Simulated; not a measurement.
# Li2CaF8Hf, r2SCAN: a self-consistent calculation at fixed positions

Program: an electronic-structure code (development build), plane waves with its own PAW datasets. The cell is strained, with displaced atoms. It was generated, and needn't be a real material.

## Input

Lengths are in Å, energies in eV and positions fractional. Keys for the starting density, mixing and convergence are left out.

```yaml
crystal:
  lattice:
    - [0.003659, 5.176672, -0.036715]
    - [5.206645, 0.003659, -0.024636]
    - [2.630541, 2.628003, -5.344893]
  atoms:
    - { symbol: Li, position: [0.51205, 0.486415, 0.004464] }
    - { symbol: Ca, position: [0.027034, 0.005418, 0.98917] }
    - { symbol: F, position: [0.580543, 0.682904, 0.184481] }
    - { symbol: F, position: [0.281986, 0.722765, 0.822854] }
    - { symbol: F, position: [0.261177, 0.12663, 0.190752] }
    - { symbol: F, position: [0.879245, 0.453, 0.811217] }
    - { symbol: F, position: [0.004269, 0.633409, 0.352143] }
    - { symbol: F, position: [0.415601, 0.357239, 0.640461] }
    - { symbol: F, position: [0.614756, 0.050503, 0.36982] }
    - { symbol: F, position: [0.970555, 0.012952, 0.62156] }
    - { symbol: Hf, position: [0.263983, 0.750317, 0.502839] }
    - { symbol: Li, position: [0.742277, 0.228132, 0.516032] }
kpoints:
  mp_grid: { grid: [4, 4, 4], shift: [0.0, 0.0, 0.0] }
magnetization:
  spin_polarized: false
scf:
  occupations: { method: tetrahedron }
  lower_state_search: "off"
hamiltonian:
  pseudopotentials: { kind: paw }
  xc: r2scan
basis:
  ecutwfc: 500
```

## Result

- Free energy: -24465.6232 eV per cell, -2038.8019 eV per atom (its zero depends on the PAW datasets)
- Valence electrons: 98
- k-points at the start of the run: 36
- Spin: not polarised

Electrons near each atom are the smooth valence density's integral over a sphere (radii in Å: Li 1.40, Ca 1.40, F 0.96, Hf 1.40). The spheres may overlap, only waves up to 11 Å⁻¹ are summed, and the values aren't ionic charges.

| Atom | Electrons |
|---|---|
| Li 1 | 3.52 |
| Ca 2 | 8.45 |
| F 3 | 6.76 |
| F 4 | 6.79 |
| F 5 | 6.78 |
| F 6 | 6.78 |
| F 7 | 6.76 |
| F 8 | 6.78 |
| F 9 | 6.79 |
| F 10 | 6.78 |
| Hf 11 | 24.00 |
| Li 12 | 4.07 |

Long-wave Fourier components of the smooth valence density, as its integral over the cell times exp(-iG·r), in electrons:

| h k l | d, Å | Re | Im |
|---|---|---|---|
| 0 0 1 | 5.314 | -21.2 | 0.46 |
| 0 1 1 | 4.693 | 2.51 | -22.1 |
| 1 0 1 | 4.680 | 7.44 | 21.7 |
| 0 1 0 | 4.658 | 4.28 | 21.4 |
| 1 0 0 | 4.628 | 2.77 | -23.0 |
| 1 1 1 | 3.673 | -15.2 | 2.15 |
| 1 -1 0 | 3.668 | -13.1 | -3.42 |
| 1 1 2 | 3.046 | 24.1 | -2.11 |
| 1 -1 1 | 3.024 | 22.7 | -4.23 |
| 1 -1 -1 | 3.014 | 25.5 | 0.61 |
| 1 1 0 | 2.998 | 24.3 | -1.37 |
| 1 0 2 | 2.943 | -2.23 | -5.70 |
| 0 1 2 | 2.942 | -0.15 | 6.97 |
| 0 1 -1 | 2.916 | -4.74 | -4.87 |

This state isn't known to be the ground state.
